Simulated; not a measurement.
# Fe11Ti4, a composed functional: a self-consistent calculation at fixed positions

Program: an electronic-structure code (development build), plane waves with its own PAW datasets. The system is an isolated atom, molecule or cluster in a periodic box.

## Input

Lengths are in Å, energies in eV and positions fractional. Keys for the starting density, mixing and convergence are left out.

```yaml
crystal:
  lattice:
    - [15.101894, 0.0, 0.0]
    - [0.0, 15.221062, 0.0]
    - [0.0, 0.0, 13.327482]
  atoms:
    - { symbol: Fe, position: [0.500064679, 0.562638064, 0.503794312] }
    - { symbol: Ti, position: [0.587797481, 0.566392292, 0.351295704] }
    - { symbol: Ti, position: [0.397958287, 0.692407315, 0.505975277] }
    - { symbol: Fe, position: [0.492137327, 0.690230322, 0.354587279] }
    - { symbol: Ti, position: [0.586191615, 0.566727505, 0.645901641] }
    - { symbol: Ti, position: [0.407074208, 0.428615169, 0.501604056] }
    - { symbol: Fe, position: [0.670968342, 0.574193516, 0.500672524] }
    - { symbol: Fe, position: [0.50608462, 0.433620678, 0.645358148] }
    - { symbol: Fe, position: [0.495721039, 0.689384593, 0.648704296] }
    - { symbol: Fe, position: [0.313003403, 0.553317327, 0.499819777] }
    - { symbol: Fe, position: [0.503202604, 0.432440319, 0.357547813] }
    - { symbol: Fe, position: [0.503964007, 0.307592685, 0.500238338] }
    - { symbol: Fe, position: [0.310019875, 0.682001304, 0.359066541] }
    - { symbol: Fe, position: [0.318476838, 0.427798432, 0.354735295] }
    - { symbol: Fe, position: [0.689980125, 0.448632474, 0.361422214] }
kpoints:
  mp_grid: { grid: [1, 1, 1], shift: [0.0, 0.0, 0.0] }
magnetization:
  spin_polarized: false
scf:
  occupations: { method: fermi_dirac }
  lower_state_search: "off"
hamiltonian:
  pseudopotentials: { kind: paw }
  xc: { exchange: { rpw86: 0.41, pbe: 0.59 }, correlation: vwn5 }
basis:
  ecutwfc: 420
```

## Result

- Free energy: -59805.4588 eV per cell, -3987.0306 eV per atom (its zero depends on the PAW datasets)
- Energy extrapolated to zero smearing: -59804.4031 eV per cell
- Valence electrons: 224
- k-points at the start of the run: 1
- Spin: not polarised

Electrons near each atom are the smooth valence density's integral over a sphere (radii in Å: Fe 1.40, Ti 1.40). The spheres may overlap, only waves up to 11 Å⁻¹ are summed, and the values aren't ionic charges.

| Atom | Electrons |
|---|---|
| Fe 1 | 15.89 |
| Ti 2 | 11.16 |
| Ti 3 | 11.03 |
| Fe 4 | 15.37 |
| Ti 5 | 11.18 |
| Ti 6 | 11.26 |
| Fe 7 | 15.51 |
| Fe 8 | 15.40 |
| Fe 9 | 15.43 |
| Fe 10 | 15.39 |
| Fe 11 | 15.42 |
| Fe 12 | 15.21 |
| Fe 13 | 15.20 |
| Fe 14 | 15.18 |
| Fe 15 | 15.20 |

Long-wave Fourier components of the smooth valence density, as its integral over the cell times exp(-iG·r), in electrons:

| h k l | d, Å | Re | Im |
|---|---|---|---|
| 0 1 0 | 15.221 | -161 | 37.8 |
| 1 0 0 | 15.102 | -165 | -16.2 |
| 0 0 1 | 13.328 | -168 | -35.3 |
| 1 1 0 | 10.720 | 126 | -22.7 |
| 1 -1 0 | 10.720 | 104 | 28.9 |
| 0 1 1 | 10.027 | 122 | 0.48 |
| 0 1 -1 | 10.027 | 120 | -52.2 |
| 1 0 1 | 9.993 | 112 | 27.5 |
| 1 0 -1 | 9.993 | 135 | 1.98 |
| 1 1 1 | 8.353 | -89.4 | -7.70 |
| 1 1 -1 | 8.353 | -98.1 | 28.5 |
| 1 -1 1 | 8.353 | -74.0 | -21.7 |
| 1 -1 -1 | 8.353 | -82.0 | -19.6 |
| 0 2 0 | 7.611 | 43.2 | -25.8 |

This state isn't known to be the ground state.
